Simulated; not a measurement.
# LuO6RuBa2, ωPBEh: a self-consistent calculation at fixed positions

Program: an electronic-structure code (development build), plane waves with its own PAW datasets. The cell matches entry 1529602 of the Crystallography Open Database, at 1.033 times its volume per atom.

## Input

Lengths are in Å, energies in eV and positions fractional. Keys for the starting density, mixing and convergence are left out.

```yaml
crystal:
  lattice:
    - [0.0, 4.180461, 4.180461]
    - [4.180461, 0.0, 4.180461]
    - [4.180461, 4.180461, 0.0]
  atoms:
    - { symbol: Lu, position: [0.0, 0.0, 0.0] }
    - { symbol: O, position: [0.7369, 0.2631, 0.2631] }
    - { symbol: O, position: [0.2631, 0.7369, 0.2631] }
    - { symbol: O, position: [0.2631, 0.7369, 0.7369] }
    - { symbol: O, position: [0.7369, 0.2631, 0.7369] }
    - { symbol: O, position: [0.2631, 0.2631, 0.7369] }
    - { symbol: O, position: [0.7369, 0.7369, 0.2631] }
    - { symbol: Ru, position: [0.5, 0.5, 0.5] }
    - { symbol: Ba, position: [0.25, 0.25, 0.25] }
    - { symbol: Ba, position: [0.75, 0.75, 0.75] }
kpoints:
  mp_grid: { grid: [2, 2, 2], shift: [0, 0, 0] }
magnetization:
  spin_polarized: false
scf:
  occupations: { method: fermi_dirac }
hamiltonian:
  pseudopotentials: { kind: paw }
  xc: wpbeh
basis:
  ecutwfc: 420
```

## Result

The hybrid ran on the mesh above. Its free energy and density were then corrected to a 4×4×4 mesh, by adding the change that a PBE run showed between the two meshes.

- Free energy: -35915.1226 eV per cell, -3591.5123 eV per atom (its zero depends on the PAW datasets)
- Valence electrons: 97
- k-points at the start of the run: 3
- Spin: not polarised

Electrons near each atom are the smooth valence density's integral over a sphere (radii in Å: Lu 1.40, O 0.95, Ru 1.40, Ba 1.40). The spheres may overlap, only waves up to 11 Å⁻¹ are summed, and the values aren't ionic charges.

| Atom | Electrons |
|---|---|
| Lu 1 | 23.18 |
| O 2 | 5.70 |
| O 3 | 5.70 |
| O 4 | 5.70 |
| O 5 | 5.70 |
| O 6 | 5.70 |
| O 7 | 5.70 |
| Ru 8 | 15.64 |
| Ba 9 | 7.33 |
| Ba 10 | 7.33 |

Long-wave Fourier components of the smooth valence density, as its integral over the cell times exp(-iG·r), in electrons:

| h k l | d, Å | Re | Im |
|---|---|---|---|
| 0 0 1 | 4.827 | 5.69 | 0.00 |
| 0 1 0 | 4.827 | 5.69 | 0.00 |
| 1 0 0 | 4.827 | 5.69 | 0.00 |
| 1 1 1 | 4.827 | 5.69 | 0.00 |
| 0 1 1 | 4.181 | 31.6 | 0.00 |
| 1 0 1 | 4.181 | 31.6 | 0.00 |
| 1 1 0 | 4.181 | 31.6 | 0.00 |
| 0 1 -1 | 2.956 | 24.2 | 0.00 |
| 1 0 -1 | 2.956 | 24.2 | 0.00 |
| 1 1 2 | 2.956 | 24.2 | 0.00 |
| 1 2 1 | 2.956 | 24.2 | 0.00 |
| 1 -1 0 | 2.956 | 24.2 | 0.00 |
| 2 1 1 | 2.956 | 24.2 | 0.00 |
| 0 1 2 | 2.521 | 8.17 | 0.00 |

This state isn't known to be the ground state.
